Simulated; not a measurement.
# La2O2F2, r2SCAN: a self-consistent calculation at fixed positions

Program: an electronic-structure code (development build), plane waves with its own PAW datasets. The cell is strained, with displaced atoms. It was generated, and needn't be a real material.

## Input

Lengths are in Å, energies in eV and positions fractional. Keys for the starting density, mixing and convergence are left out.

```yaml
crystal:
  lattice:
    - [4.280959, -0.0099, -0.123588]
    - [-0.0099, 3.995535, -0.117834]
    - [-0.176787, -0.168557, 6.18429]
  atoms:
    - { symbol: La, position: [0.979649, 0.490603, 0.785748] }
    - { symbol: La, position: [0.480463, 0.011662, 0.211814] }
    - { symbol: O, position: [0.017651, 0.000228, 0.520079] }
    - { symbol: O, position: [0.49815, 0.493446, 0.479621] }
    - { symbol: F, position: [0.023868, 0.003809, 0.993855] }
    - { symbol: F, position: [0.515241, 0.486175, 0.981076] }
kpoints:
  mp_grid: { grid: [4, 5, 3], shift: [0.5, 0.0, 0.0] }
magnetization:
  spin_polarized: false
scf:
  occupations: { method: fermi_dirac }
  lower_state_search: "off"
hamiltonian:
  pseudopotentials: { kind: paw }
  xc: r2scan
basis:
  ecutwfc: 500
```

## Result

- Free energy: -15295.1503 eV per cell, -2549.1917 eV per atom (its zero depends on the PAW datasets)
- Energy extrapolated to zero smearing: -15295.1500 eV per cell
- Valence electrons: 48
- k-points at the start of the run: 30
- Spin: not polarised

Electrons near each atom are the smooth valence density's integral over a sphere (radii in Å: La 1.40, O 0.95, F 0.96). The spheres may overlap, only waves up to 11 Å⁻¹ are summed, and the values aren't ionic charges.

| Atom | Electrons |
|---|---|
| La 1 | 8.14 |
| La 2 | 8.12 |
| O 3 | 5.53 |
| O 4 | 5.54 |
| F 5 | 6.81 |
| F 6 | 6.79 |

Long-wave Fourier components of the smooth valence density, as its integral over the cell times exp(-iG·r), in electrons:

| h k l | d, Å | Re | Im |
|---|---|---|---|
| 0 0 1 | 6.169 | 5.11 | 1.07 |
| 1 0 0 | 4.276 | -0.08 | -0.98 |
| 0 1 0 | 3.991 | 0.01 | -1.70 |
| 1 0 -1 | 3.613 | 1.17 | -10.8 |
| 0 1 -1 | 3.441 | 0.14 | 8.18 |
| 1 0 1 | 3.423 | -1.21 | 10.6 |
| 0 1 1 | 3.267 | 0.09 | -8.68 |
| 0 0 2 | 3.084 | 12.6 | 1.67 |
| 1 -1 0 | 2.928 | 12.1 | -3.35 |
| 1 1 0 | 2.907 | 12.1 | -2.18 |
| 1 1 -1 | 2.715 | -0.22 | -1.73 |
| 1 -1 1 | 2.647 | 0.21 | -0.51 |
| 1 -1 -1 | 2.643 | 0.64 | -1.93 |
| 1 0 -2 | 2.573 | 0.54 | -0.84 |

This state isn't known to be the ground state.
